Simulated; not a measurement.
# CeTe, PBE: a self-consistent calculation at fixed positions

Program: an electronic-structure code (development build), plane waves with its own PAW datasets. The cell is strained, with displaced atoms. It was generated, and needn't be a real material.

## Input

Lengths are in Å, energies in eV and positions fractional. Keys for the starting density, mixing and convergence are left out.

```yaml
crystal:
  lattice:
    - [-0.013611, 3.170007, 3.276936]
    - [3.18054, 0.022757, 3.240568]
    - [3.208309, 3.161408, -0.005013]
  atoms:
    - { symbol: Ce, position: [0.994753, 0.005846, 0.896663] }
    - { symbol: Te, position: [0.479099, 0.524421, 0.476264] }
kpoints:
  mp_grid: { grid: [5, 5, 5], shift: [0.0, 0.5, 0.5] }
magnetization:
  spin_polarized: true
scf:
  occupations: { method: fermi_dirac }
hamiltonian:
  pseudopotentials: { kind: paw }
  xc: pbe
basis:
  ecutwfc: 420
```

## Result

- Free energy: -13558.0044 eV per cell, -6779.0022 eV per atom (its zero depends on the PAW datasets)
- Energy extrapolated to zero smearing: -13557.8867 eV per cell
- Valence electrons: 28
- k-points at the start of the run: 63
- Spin: collinear
- Total spin moment of the cell: about 1.3 μB

Electrons near each atom are the smooth valence density's integral over a sphere (radii in Å: Ce 1.40, Te 1.40). The spheres may overlap, only waves up to 11 Å⁻¹ are summed, and the values aren't ionic charges. The spin moments are the program's own, from other spheres that don't overlap.

| Atom | Electrons | Spin moment, μB |
|---|---|---|
| Ce 1 | 9.38 | 1.04 |
| Te 2 | 14.29 | -0.01 |

Long-wave Fourier components of the smooth valence density, as its integral over the cell times exp(-iG·r), in electrons:

| h k l | d, Å | Re | Im |
|---|---|---|---|
| 1 0 0 | 3.722 | -4.81 | -1.26 |
| 0 0 1 | 3.709 | -6.05 | 2.14 |
| 1 1 1 | 3.702 | -6.07 | 2.35 |
| 0 1 0 | 3.667 | -4.78 | 1.47 |
| 1 1 0 | 3.261 | 15.3 | -0.24 |
| 0 1 1 | 3.201 | 14.1 | 2.89 |
| 1 0 1 | 3.154 | 13.2 | 5.84 |
| 1 0 -1 | 2.299 | 9.25 | -1.62 |
| 2 1 1 | 2.278 | 8.81 | 3.39 |
| 1 2 1 | 2.270 | 9.08 | 1.24 |
| 0 1 -1 | 2.256 | 8.57 | -3.64 |
| 1 1 2 | 2.252 | 7.35 | 4.23 |
| 1 -1 0 | 2.242 | 9.00 | 2.10 |
| 2 1 0 | 1.968 | -4.27 | -0.60 |

This state isn't known to be the ground state. An open f shell has many self-consistent states, and a run often ends in a higher one.
